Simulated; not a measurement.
# Cs2CdCl4, PBE: a self-consistent calculation at fixed positions

Program: an electronic-structure code (development build), plane waves with its own PAW datasets. The cell matches entry 2310671 of the Crystallography Open Database, at 0.971 times its volume per atom.

## Input

Lengths are in Å, energies in eV and positions fractional. Keys for the starting density, mixing and convergence are left out.

```yaml
crystal:
  lattice:
    - [0.0, 5.207686, 0.0]
    - [5.207686, 0.0, 0.0]
    - [2.603843, 2.603843, -8.35606]
  atoms:
    - { symbol: Cs, position: [0.357, 0.357, 0.286] }
    - { symbol: Cs, position: [0.643, 0.643, 0.714] }
    - { symbol: Cd, position: [0.0, 0.0, 0.0] }
    - { symbol: Cl, position: [0.149, 0.149, 0.702] }
    - { symbol: Cl, position: [0.851, 0.851, 0.298] }
    - { symbol: Cl, position: [0.5, 0.0, 0.0] }
    - { symbol: Cl, position: [0.0, 0.5, 0.0] }
kpoints:
  mp_grid: { grid: [4, 4, 2], shift: [0.0, 0.0, 0.0] }
magnetization:
  spin_polarized: false
scf:
  occupations: { method: fermi_dirac }
  lower_state_search: "off"
hamiltonian:
  pseudopotentials: { kind: paw }
  xc: pbe
basis:
  ecutwfc: 420
```

## Result

- Free energy: -23925.3478 eV per cell, -3417.9068 eV per atom (its zero depends on the PAW datasets)
- Energy extrapolated to zero smearing: -23925.3478 eV per cell
- Valence electrons: 66
- k-points at the start of the run: 14
- Spin: not polarised

Electrons near each atom are the smooth valence density's integral over a sphere (radii in Å: Cs 1.40, Cd 1.40, Cl 1.28). The spheres may overlap, only waves up to 11 Å⁻¹ are summed, and the values aren't ionic charges.

| Atom | Electrons |
|---|---|
| Cs 1 | 6.69 |
| Cs 2 | 6.69 |
| Cd 3 | 18.72 |
| Cl 4 | 6.23 |
| Cl 5 | 6.23 |
| Cl 6 | 6.26 |
| Cl 7 | 6.26 |

Long-wave Fourier components of the smooth valence density, as its integral over the cell times exp(-iG·r), in electrons:

| h k l | d, Å | Re | Im |
|---|---|---|---|
| 0 0 1 | 8.356 | 24.5 | 0.00 |
| 0 1 0 | 4.972 | 16.3 | 0.00 |
| 0 1 1 | 4.972 | 16.3 | 0.00 |
| 1 0 0 | 4.972 | 16.3 | 0.00 |
| 1 0 1 | 4.972 | 16.3 | 0.00 |
| 0 0 2 | 4.178 | 8.66 | 0.00 |
| 0 1 2 | 3.804 | 14.4 | 0.00 |
| 0 1 -1 | 3.804 | 14.4 | 0.00 |
| 1 0 2 | 3.804 | 14.4 | 0.00 |
| 1 0 -1 | 3.804 | 14.4 | 0.00 |
| 1 1 1 | 3.682 | 23.5 | 0.00 |
| 1 -1 0 | 3.682 | 23.5 | 0.00 |
| 1 1 0 | 3.370 | 1.99 | 0.00 |
| 1 1 2 | 3.370 | 1.99 | 0.00 |

This state isn't known to be the ground state.
